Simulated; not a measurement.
# Hg2Cs2Y2Se6S, r2SCAN: a self-consistent calculation at fixed positions

Program: an electronic-structure code (development build), plane waves with its own PAW datasets. The cell is a crystal's, with a point defect. It was generated, and needn't be a real material.

## Input

Lengths are in Å, energies in eV and positions fractional. Keys for the starting density, mixing and convergence are left out.

```yaml
crystal:
  lattice:
    - [4.204088, -0.007491, -0.010397]
    - [2.116095, -7.920282, -0.001842]
    - [0.027077, 0.004661, -10.957412]
  atoms:
    - { symbol: Hg, position: [0.489836, 0.069064, 0.726761] }
    - { symbol: Hg, position: [0.485576, 0.93112, 0.247066] }
    - { symbol: Cs, position: [0.767898, 0.532008, 0.768399] }
    - { symbol: Cs, position: [0.290011, 0.511166, 0.249947] }
    - { symbol: "Y", position: [0.982735, 0.992916, 0.005699] }
    - { symbol: "Y", position: [0.007485, 0.988907, 0.500605] }
    - { symbol: Se, position: [0.4463, 0.241408, 0.954663] }
    - { symbol: Se, position: [0.617619, 0.739864, 0.481876] }
    - { symbol: Se, position: [0.612848, 0.751041, 0.061505] }
    - { symbol: Se, position: [0.367246, 0.25683, 0.543696] }
    - { symbol: Se, position: [0.08745, 0.851505, 0.727418] }
    - { symbol: Se, position: [0.940814, 0.13222, 0.251998] }
    - { symbol: S, position: [0.183824, 0.597066, 0.526126] }
kpoints:
  mp_grid: { grid: [5, 3, 2], shift: [0.0, 0.0, 0.0] }
magnetization:
  spin_polarized: false
scf:
  occupations: { method: fermi_dirac, width: 0.0328 }
  lower_state_search: "off"
hamiltonian:
  pseudopotentials: { kind: paw }
  xc: r2scan
basis:
  ecutwfc: 500
```

## Result

- Free energy: -80534.6444 eV per cell, -6194.9726 eV per atom (its zero depends on the PAW datasets)
- Energy extrapolated to zero smearing: -80534.6367 eV per cell
- Valence electrons: 182
- k-points at the start of the run: 16
- Spin: not polarised

Electrons near each atom are the smooth valence density's integral over a sphere (radii in Å: Hg 1.40, Cs 1.40, Y 1.40, Se 1.40, S 1.32). The spheres may overlap, only waves up to 11 Å⁻¹ are summed, and the values aren't ionic charges.

| Atom | Electrons |
|---|---|
| Hg 1 | 18.66 |
| Hg 2 | 18.74 |
| Cs 3 | 6.72 |
| Cs 4 | 6.72 |
| Y 5 | 8.75 |
| Y 6 | 8.82 |
| Se 7 | 15.05 |
| Se 8 | 15.11 |
| Se 9 | 15.17 |
| Se 10 | 15.06 |
| Se 11 | 15.15 |
| Se 12 | 15.16 |
| S 13 | 5.33 |

Long-wave Fourier components of the smooth valence density, as its integral over the cell times exp(-iG·r), in electrons:

| h k l | d, Å | Re | Im |
|---|---|---|---|
| 0 0 1 | 10.957 | -10.5 | 1.19 |
| 0 1 0 | 7.917 | 51.9 | 7.01 |
| 0 1 -1 | 6.420 | -4.13 | -2.04 |
| 0 1 1 | 6.414 | 8.63 | -6.16 |
| 0 0 2 | 5.479 | -4.42 | -16.3 |
| 0 1 -2 | 4.507 | -32.4 | 7.74 |
| 0 1 2 | 4.503 | -14.9 | -6.20 |
| 1 1 0 | 4.067 | -20.0 | 3.27 |
| 1 0 0 | 4.060 | -32.8 | -4.15 |
| 0 2 0 | 3.958 | -12.5 | -6.73 |
| 1 1 1 | 3.818 | -22.2 | -4.18 |
| 1 0 1 | 3.813 | 6.04 | 9.67 |
| 1 1 -1 | 3.807 | 28.4 | 2.08 |
| 1 0 -1 | 3.801 | -14.4 | 10.2 |

This state isn't known to be the ground state.
